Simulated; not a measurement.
# KTe3Ga2F8, a composed functional: a self-consistent calculation at fixed positions

Program: an electronic-structure code (development build), plane waves with its own PAW datasets. The cell is a slab in vacuum. It was generated, and needn't be a real material.

## Input

Lengths are in Å, energies in eV and positions fractional. Keys for the starting density, mixing and convergence are left out.

```yaml
crystal:
  lattice:
    - [7.228168, 0.0, 0.0]
    - [3.55354, -6.11921, 0.0]
    - [0.0, 0.0, 21.82481522]
  atoms:
    - { symbol: K, position: [0.999279, 0.983603, 0.41759495] }
    - { symbol: Te, position: [0.546405, 0.467239, 0.54056971] }
    - { symbol: Te, position: [0.534387, 0.961473, 0.54104786] }
    - { symbol: Te, position: [0.062523, 0.427598, 0.535537] }
    - { symbol: Ga, position: [0.658437, 0.672928, 0.43697527] }
    - { symbol: Ga, position: [0.342858, 0.335268, 0.38946492] }
    - { symbol: F, position: [0.679315, 0.69512, 0.60644127] }
    - { symbol: F, position: [0.342531, 0.308533, 0.47338867] }
    - { symbol: F, position: [0.376526, 0.822696, 0.485764] }
    - { symbol: F, position: [0.846859, 0.851271, 0.48132074] }
    - { symbol: F, position: [0.85942, 0.304579, 0.46062971] }
    - { symbol: F, position: [0.672929, 0.116995, 0.59920746] }
    - { symbol: F, position: [0.215095, 0.599599, 0.60634427] }
    - { symbol: F, position: [0.228122, 0.134833, 0.61053508] }
kpoints:
  mp_grid: { grid: [3, 3, 1], shift: [0.5, 0.0, 0.0] }
magnetization:
  spin_polarized: false
scf:
  occupations: { method: gaussian, width: 0.0419 }
  lower_state_search: "off"
hamiltonian:
  pseudopotentials: { kind: paw }
  xc: { exchange: r2scan, correlation: pbe }
efield:
  axis: 3
  dipole_correction: true
  amplitude: -0.269
basis:
  ecutwfc: 500
```

## Result

- Free energy: -36571.2410 eV per cell, -2612.2315 eV per atom (its zero depends on the PAW datasets)
- Energy extrapolated to zero smearing: -36571.2371 eV per cell
- Valence electrons: 139
- k-points at the start of the run: 5
- Spin: not polarised

Electrons near each atom are the smooth valence density's integral over a sphere (radii in Å: K 1.40, Te 1.40, Ga 1.40, F 0.96). The spheres may overlap, only waves up to 11 Å⁻¹ are summed, and the values aren't ionic charges.

| Atom | Electrons |
|---|---|
| K 1 | 7.98 |
| Te 2 | 13.73 |
| Te 3 | 13.67 |
| Te 4 | 13.69 |
| Ga 5 | 11.78 |
| Ga 6 | 11.89 |
| F 7 | 6.65 |
| F 8 | 6.79 |
| F 9 | 6.76 |
| F 10 | 6.71 |
| F 11 | 6.72 |
| F 12 | 6.63 |
| F 13 | 6.57 |
| F 14 | 6.61 |

Long-wave Fourier components of the smooth valence density, as its integral over the cell times exp(-iG·r), in electrons:

| h k l | d, Å | Re | Im |
|---|---|---|---|
| 0 0 1 | 21.825 | -125 | 7.15 |
| 0 0 2 | 10.912 | 87.9 | -11.6 |
| 0 0 3 | 7.275 | -42.9 | 11.8 |
| 1 0 0 | 6.251 | -22.7 | 1.10 |
| 1 1 0 | 6.197 | -21.9 | 1.12 |
| 0 1 0 | 6.119 | -12.3 | -4.72 |
| 1 0 1 | 6.009 | 19.3 | -6.33 |
| 1 0 -1 | 6.009 | 21.5 | 0.53 |
| 1 1 1 | 5.961 | 21.5 | -3.54 |
| 1 1 -1 | 5.961 | 17.8 | 5.10 |
| 0 1 1 | 5.892 | 8.68 | 3.92 |
| 0 1 -1 | 5.892 | 14.0 | 2.37 |
| 0 0 4 | 5.456 | 5.28 | -7.98 |
| 1 0 2 | 5.424 | -13.5 | 13.8 |

This state isn't known to be the ground state.
